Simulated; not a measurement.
# Ga4Cl4Te4, a composed functional: a self-consistent calculation at fixed positions

Program: an electronic-structure code (development build), plane waves with its own PAW datasets. The cell is disordered. It was generated, and needn't be a real material.

## Input

Lengths are in Å, energies in eV and positions fractional. Keys for the starting density, mixing and convergence are left out.

```yaml
crystal:
  lattice:
    - [7.245492, -0.722214, -0.90356]
    - [1.753426, 7.171526, -1.04035]
    - [-0.53829, -1.276996, 7.038174]
  atoms:
    - { symbol: Ga, position: [0.01993, 0.770892, 0.359309] }
    - { symbol: Ga, position: [0.91796, 0.857964, 0.949978] }
    - { symbol: Ga, position: [0.289486, 0.961304, 0.208213] }
    - { symbol: Ga, position: [0.613, 0.665609, 0.257232] }
    - { symbol: Cl, position: [0.895076, 0.464135, 0.985168] }
    - { symbol: Cl, position: [0.873581, 0.560174, 0.575458] }
    - { symbol: Cl, position: [0.991792, 0.185608, 0.429215] }
    - { symbol: Cl, position: [0.643447, 0.091908, 0.207352] }
    - { symbol: Te, position: [0.520204, 0.631621, 0.783621] }
    - { symbol: Te, position: [0.708074, 0.119892, 0.672178] }
    - { symbol: Te, position: [0.29617, 0.390815, 0.200051] }
    - { symbol: Te, position: [0.229987, 0.031111, 0.772786] }
kpoints:
  mp_grid: { grid: [3, 3, 3], shift: [0.0, 0.0, 0.5] }
magnetization:
  spin_polarized: false
scf:
  occupations: { method: gaussian, width: 0.1623 }
  lower_state_search: "off"
hamiltonian:
  pseudopotentials: { kind: paw }
  xc: { exchange: r2scan, correlation: pbesol }
basis:
  ecutwfc: 500
```

## Result

- Free energy: -47542.7652 eV per cell, -3961.8971 eV per atom (its zero depends on the PAW datasets)
- Energy extrapolated to zero smearing: -47542.6958 eV per cell
- Valence electrons: 144
- k-points at the start of the run: 14
- Spin: not polarised

Electrons near each atom are the smooth valence density's integral over a sphere (radii in Å: Ga 1.40, Cl 1.28, Te 1.40). The spheres may overlap, only waves up to 11 Å⁻¹ are summed, and the values aren't ionic charges.

| Atom | Electrons |
|---|---|
| Ga 1 | 11.53 |
| Ga 2 | 11.51 |
| Ga 3 | 11.55 |
| Ga 4 | 11.50 |
| Cl 5 | 6.14 |
| Cl 6 | 6.17 |
| Cl 7 | 6.15 |
| Cl 8 | 6.16 |
| Te 9 | 13.82 |
| Te 10 | 13.78 |
| Te 11 | 13.83 |
| Te 12 | 13.83 |

Long-wave Fourier components of the smooth valence density, as its integral over the cell times exp(-iG·r), in electrons:

| h k l | d, Å | Re | Im |
|---|---|---|---|
| 1 0 0 | 7.182 | 1.68 | 1.81 |
| 0 1 0 | 7.011 | 14.0 | 14.9 |
| 0 0 1 | 6.719 | 5.65 | -7.05 |
| 0 1 -1 | 5.825 | -5.53 | -4.33 |
| 1 1 0 | 5.300 | 3.57 | -6.49 |
| 1 0 -1 | 5.277 | 10.2 | -5.72 |
| 1 1 -1 | 5.058 | -16.3 | -14.3 |
| 1 -1 0 | 4.774 | 18.4 | -11.4 |
| 1 0 1 | 4.604 | -19.7 | -8.73 |
| 0 1 1 | 4.244 | 5.35 | 14.0 |
| 1 -1 1 | 4.130 | 9.76 | -7.30 |
| 1 -1 -1 | 3.691 | 13.8 | 2.89 |
| 1 1 1 | 3.618 | 5.63 | 10.7 |
| 0 2 -1 | 3.592 | -12.4 | 8.72 |

This state isn't known to be the ground state.
